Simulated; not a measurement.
# Cl12Ti4, a composed functional +U: a self-consistent calculation at fixed positions

Program: an electronic-structure code (development build), plane waves with its own PAW datasets. The cell matches entry 1535644 of the Crystallography Open Database, at 1.019 times its volume per atom.

## Input

Lengths are in Å, energies in eV and positions fractional. Keys for the starting density, mixing and convergence are left out.

```yaml
crystal:
  lattice:
    - [3.095533, 1.787209, 5.902622]
    - [9.286599, -1.787209, -5.902622]
    - [3.095533, -5.361626, 0.0]
  atoms:
    - { symbol: Cl, position: [0.4794, 0.2439, 0.0783] }
    - { symbol: Cl, position: [0.9794, 0.7439, 0.0783] }
    - { symbol: Cl, position: [0.1569, 0.9214, 0.4339] }
    - { symbol: Cl, position: [0.6569, 0.4214, 0.4339] }
    - { symbol: Cl, position: [0.3347, 0.0992, 0.7233] }
    - { symbol: Cl, position: [0.8347, 0.5992, 0.7233] }
    - { symbol: Cl, position: [0.0206, 0.2561, 0.9217] }
    - { symbol: Cl, position: [0.5206, 0.7561, 0.9217] }
    - { symbol: Cl, position: [0.3431, 0.5786, 0.5661] }
    - { symbol: Cl, position: [0.8431, 0.0786, 0.5661] }
    - { symbol: Cl, position: [0.1653, 0.4008, 0.2767] }
    - { symbol: Cl, position: [0.6653, 0.9008, 0.2767] }
    - { symbol: Ti, position: [0.16678, 0.16661, 0.33339], spin: 1.0 }
    - { symbol: Ti, position: [0.66678, 0.66661, 0.33339], spin: 1.0 }
    - { symbol: Ti, position: [0.33322, 0.33339, 0.66661], spin: 1.0 }
    - { symbol: Ti, position: [0.83322, 0.83339, 0.66661], spin: 1.0 }
kpoints:
  mp_grid: { grid: [3, 2, 4], shift: [0.0, 0.0, 0.0] }
magnetization:
  spin_polarized: true
scf:
  occupations: { method: gaussian, width: 0.0184 }
hamiltonian:
  pseudopotentials: { kind: paw }
  xc: { exchange: b88, correlation: pbe }
  hubbard:
    projectors: all-electron-ortho-atomic
    sites: [{ species: Ti, l: d, u_eff: 1.05 }]
basis:
  ecutwfc: 420
```

## Result

- Free energy: -23042.4650 eV per cell, -1440.1541 eV per atom (its zero depends on the PAW datasets)
- Energy extrapolated to zero smearing: -23042.4650 eV per cell
- Valence electrons: 132
- k-points at the start of the run: 14 (the crystal's symmetry wasn't imposed)
- Spin: collinear
- Total spin moment of the cell: about 4.0 μB

Electrons near each atom are the smooth valence density's integral over a sphere (radii in Å: Cl 1.28, Ti 1.40). The spheres may overlap, only waves up to 11 Å⁻¹ are summed, and the values aren't ionic charges. The spin moments are the program's own, from other spheres that don't overlap.

| Atom | Electrons | Spin moment, μB |
|---|---|---|
| Cl 1 | 6.26 | 0.00 |
| Cl 2 | 6.25 | -0.01 |
| Cl 3 | 6.25 | -0.01 |
| Cl 4 | 6.26 | -0.01 |
| Cl 5 | 6.26 | 0.00 |
| Cl 6 | 6.25 | -0.01 |
| Cl 7 | 6.25 | -0.01 |
| Cl 8 | 6.26 | 0.00 |
| Cl 9 | 6.26 | -0.01 |
| Cl 10 | 6.25 | -0.01 |
| Cl 11 | 6.25 | -0.01 |
| Cl 12 | 6.26 | 0.00 |
| Ti 13 | 10.85 | 0.81 |
| Ti 14 | 10.85 | 0.81 |
| Ti 15 | 10.85 | 0.81 |
| Ti 16 | 10.85 | 0.81 |

Long-wave Fourier components of the smooth valence density, as its integral over the cell times exp(-iG·r), in electrons:

| h k l | d, Å | Re | Im |
|---|---|---|---|
| 1 0 0 | 6.827 | -0.03 | 0.00 |
| 1 -1 0 | 5.903 | 46.8 | 0.00 |
| 0 0 1 | 5.132 | -23.7 | 0.00 |
| 1 1 0 | 5.132 | -23.7 | 0.00 |
| 0 2 1 | 5.132 | -23.7 | 0.00 |
| 1 -1 -1 | 4.586 | -21.0 | 0.00 |
| 0 2 0 | 4.586 | -21.0 | 0.00 |
| 1 1 1 | 4.586 | -21.0 | 0.00 |
| 1 -2 0 | 4.092 | 0.02 | 0.00 |
| 1 0 -1 | 3.951 | -0.06 | 0.00 |
| 1 2 1 | 3.951 | 0.05 | 0.00 |
| 0 1 -1 | 3.685 | -0.04 | 0.00 |
| 0 3 1 | 3.685 | 0.07 | 0.00 |
| 1 -1 1 | 3.414 | -14.2 | 0.00 |

This state isn't known to be the ground state.
